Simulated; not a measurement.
# Te4Mo4Li4, a composed functional: a self-consistent calculation at fixed positions

Program: an electronic-structure code (development build), plane waves with its own PAW datasets. The cell is a known structure type with other elements put in, at an estimated volume. It was generated, and needn't be a real material.

## Input

Lengths are in Å, energies in eV and positions fractional. Keys for the starting density, mixing and convergence are left out.

```yaml
crystal:
  lattice:
    - [7.449934, 0.0, 0.0]
    - [0.0, 4.45071, 0.0]
    - [0.0, 0.0, 8.090974]
  atoms:
    - { symbol: Te, position: [0.2486, 0.25, 0.8934] }
    - { symbol: Te, position: [0.2514, 0.75, 0.3934] }
    - { symbol: Te, position: [0.7486, 0.25, 0.6066] }
    - { symbol: Te, position: [0.7514, 0.75, 0.1066] }
    - { symbol: Mo, position: [0.0134, 0.25, 0.1947] }
    - { symbol: Mo, position: [0.4866, 0.75, 0.6947] }
    - { symbol: Mo, position: [0.5134, 0.25, 0.3053] }
    - { symbol: Mo, position: [0.9866, 0.75, 0.8053] }
    - { symbol: Li, position: [0.1567, 0.25, 0.5751] }
    - { symbol: Li, position: [0.3433, 0.75, 0.0751] }
    - { symbol: Li, position: [0.6567, 0.25, 0.9249] }
    - { symbol: Li, position: [0.8433, 0.75, 0.4249] }
kpoints:
  mp_grid: { grid: [3, 4, 3], shift: [0.0, 0.5, 0.0] }
magnetization:
  spin_polarized: false
scf:
  occupations: { method: fermi_dirac, width: 0.1206 }
  lower_state_search: "off"
hamiltonian:
  pseudopotentials: { kind: paw }
  xc: { exchange: r2scan, correlation: pbe }
basis:
  ecutwfc: 500
```

## Result

- Free energy: -48659.0215 eV per cell, -4054.9185 eV per atom (its zero depends on the PAW datasets)
- Energy extrapolated to zero smearing: -48658.6196 eV per cell
- Valence electrons: 132
- k-points at the start of the run: 8
- Spin: not polarised

Electrons near each atom are the smooth valence density's integral over a sphere (radii in Å: Te 1.40, Mo 1.40, Li 1.40). The spheres may overlap, only waves up to 11 Å⁻¹ are summed, and the values aren't ionic charges.

| Atom | Electrons |
|---|---|
| Te 1 | 14.11 |
| Te 2 | 14.11 |
| Te 3 | 14.11 |
| Te 4 | 14.11 |
| Mo 5 | 12.20 |
| Mo 6 | 12.20 |
| Mo 7 | 12.20 |
| Mo 8 | 12.20 |
| Li 9 | 2.73 |
| Li 10 | 2.73 |
| Li 11 | 2.73 |
| Li 12 | 2.73 |

Long-wave Fourier components of the smooth valence density, as its integral over the cell times exp(-iG·r), in electrons:

| h k l | d, Å | Re | Im |
|---|---|---|---|
| 1 0 1 | 5.481 | 11.2 | 0.00 |
| 1 0 -1 | 5.481 | 11.2 | 0.00 |
| 0 0 2 | 4.045 | -14.5 | 0.00 |
| 0 1 1 | 3.900 | -4.05 | 0.00 |
| 0 1 -1 | 3.900 | 4.05 | 0.00 |
| 2 0 0 | 3.725 | -10.6 | 0.00 |
| 1 0 2 | 3.555 | 34.3 | 0.00 |
| 1 0 -2 | 3.555 | -34.3 | 0.00 |
| 1 1 1 | 3.455 | -28.0 | 0.00 |
| 1 1 -1 | 3.455 | -28.0 | 0.00 |
| 1 -1 1 | 3.455 | 28.0 | 0.00 |
| 1 -1 -1 | 3.455 | 28.0 | 0.00 |
| 2 0 1 | 3.384 | -1.62 | 0.00 |
| 2 0 -1 | 3.384 | 1.62 | 0.00 |

This state isn't known to be the ground state.
